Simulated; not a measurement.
# Hg2Re4, PBEsol with spin-orbit coupling: a self-consistent calculation at fixed positions

Program: an electronic-structure code (development build), plane waves with its own PAW datasets. The cell is a known structure type with other elements put in, at an estimated volume. It was generated, and needn't be a real material.

## Input

Lengths are in Å, energies in eV and positions fractional. Keys for the starting density, mixing and convergence are left out.

```yaml
crystal:
  lattice:
    - [3.497307, 0.0, 0.0]
    - [-1.748654, 3.028759, 0.0]
    - [0.0, 0.0, 10.712183]
  atoms:
    - { symbol: Hg, position: [0.33333, 0.66667, 0.0] }
    - { symbol: Hg, position: [0.66666, 0.33333, 0.5] }
    - { symbol: Re, position: [0.33333, 0.66667, 0.367], spin: 2, spin_axis: [0.0, 0.0, 1.0] }
    - { symbol: Re, position: [0.66666, 0.33333, 0.867], spin: 2, spin_axis: [0.0, 0.0, 1.0] }
    - { symbol: Re, position: [0.0, 0.0, 0.633], spin: 2, spin_axis: [0.0, 0.0, 1.0] }
    - { symbol: Re, position: [0.0, 0.0, 0.133], spin: 2, spin_axis: [0.0, 0.0, 1.0] }
kpoints:
  mp_grid: { grid: [6, 6, 2], shift: [0.0, 0.0, 0.5] }
magnetization:
  noncollinear: true
  spin_orbit: true
scf:
  occupations: { method: fermi_dirac }
hamiltonian:
  pseudopotentials: { kind: paw_fr }
  xc: pbesol
basis:
  ecutwfc: 420
```

## Result

- Free energy: -70452.8797 eV per cell, -11742.1466 eV per atom (its zero depends on the PAW datasets)
- Energy extrapolated to zero smearing: -70452.7277 eV per cell
- Valence electrons: 100
- k-points at the start of the run: 8
- Spin: spinor wavefunctions, with every site's spin moment under 0.01 μB

Electrons near each atom are the smooth valence density's integral over a sphere (radii in Å: Hg 1.40, Re 1.40). The spheres may overlap, only waves up to 11 Å⁻¹ are summed, and the values aren't ionic charges.

| Atom | Electrons |
|---|---|
| Hg 1 | 19.64 |
| Hg 2 | 19.64 |
| Re 3 | 13.51 |
| Re 4 | 13.51 |
| Re 5 | 13.52 |
| Re 6 | 13.52 |

Long-wave Fourier components of the smooth valence density, as its integral over the cell times exp(-iG·r), in electrons:

| h k l | d, Å | Re | Im |
|---|---|---|---|
| 0 0 2 | 5.356 | 29.0 | 0.00 |
| 1 0 0 | 3.029 | -4.28 | 0.00 |
| 1 -1 0 | 3.029 | -4.28 | 0.00 |
| 0 1 0 | 3.029 | -4.28 | 0.00 |
| 1 0 1 | 2.914 | -10.1 | -11.8 |
| 1 0 -1 | 2.914 | 10.1 | -11.8 |
| 1 -1 1 | 2.914 | 10.1 | 11.8 |
| 1 -1 -1 | 2.914 | -10.1 | 11.8 |
| 0 1 1 | 2.914 | 10.1 | 11.8 |
| 0 1 -1 | 2.914 | -10.1 | 11.8 |
| 0 0 4 | 2.678 | -5.51 | -0.01 |
| 1 0 2 | 2.636 | -11.6 | -20.8 |
| 1 0 -2 | 2.636 | -11.6 | 20.8 |
| 1 -1 2 | 2.636 | -11.6 | -20.8 |

This state isn't known to be the ground state.
